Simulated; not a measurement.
# BiSb, r2SCAN: a self-consistent calculation at fixed positions

Program: an electronic-structure code (development build), plane waves with its own PAW datasets. The cell is a known structure type with other elements put in, at an estimated volume. It was generated, and needn't be a real material.

## Input

Lengths are in Å, energies in eV and positions fractional. Keys for the starting density, mixing and convergence are left out.

```yaml
crystal:
  lattice:
    - [0.0, 3.198122, 3.198122]
    - [3.198122, 0.0, 3.198122]
    - [3.198122, 3.198122, 0.0]
  atoms:
    - { symbol: Bi, position: [0.0, 0.0, 0.0] }
    - { symbol: Sb, position: [0.5, 0.5, 0.5] }
kpoints:
  mp_grid: { grid: [5, 5, 5], shift: [0.0, 0.0, 0.0] }
magnetization:
  spin_polarized: false
scf:
  occupations: { method: fermi_dirac }
  lower_state_search: "off"
hamiltonian:
  pseudopotentials: { kind: paw }
  xc: r2scan
basis:
  ecutwfc: 500
```

## Result

- Free energy: -18910.0803 eV per cell, -9455.0402 eV per atom (its zero depends on the PAW datasets)
- Energy extrapolated to zero smearing: -18910.0616 eV per cell
- Valence electrons: 30
- k-points at the start of the run: 10
- Spin: not polarised

Electrons near each atom are the smooth valence density's integral over a sphere (radii in Å: Bi 1.40, Sb 1.40). The spheres may overlap, only waves up to 11 Å⁻¹ are summed, and the values aren't ionic charges.

| Atom | Electrons |
|---|---|
| Bi 1 | 12.74 |
| Sb 2 | 13.02 |

Long-wave Fourier components of the smooth valence density, as its integral over the cell times exp(-iG·r), in electrons:

| h k l | d, Å | Re | Im |
|---|---|---|---|
| 0 0 1 | 3.693 | -0.79 | 0.00 |
| 0 1 0 | 3.693 | -0.79 | 0.00 |
| 1 0 0 | 3.693 | -0.79 | 0.00 |
| 1 1 1 | 3.693 | -0.79 | 0.00 |
| 0 1 1 | 3.198 | 17.7 | 0.00 |
| 1 0 1 | 3.198 | 17.7 | 0.00 |
| 1 1 0 | 3.198 | 17.7 | 0.00 |
| 0 1 -1 | 2.261 | 12.1 | 0.00 |
| 1 0 -1 | 2.261 | 12.1 | 0.00 |
| 1 1 2 | 2.261 | 12.1 | 0.00 |
| 1 2 1 | 2.261 | 12.1 | 0.00 |
| 1 -1 0 | 2.261 | 12.1 | 0.00 |
| 2 1 1 | 2.261 | 12.1 | 0.00 |
| 0 1 2 | 1.929 | -1.48 | 0.00 |

This state isn't known to be the ground state.
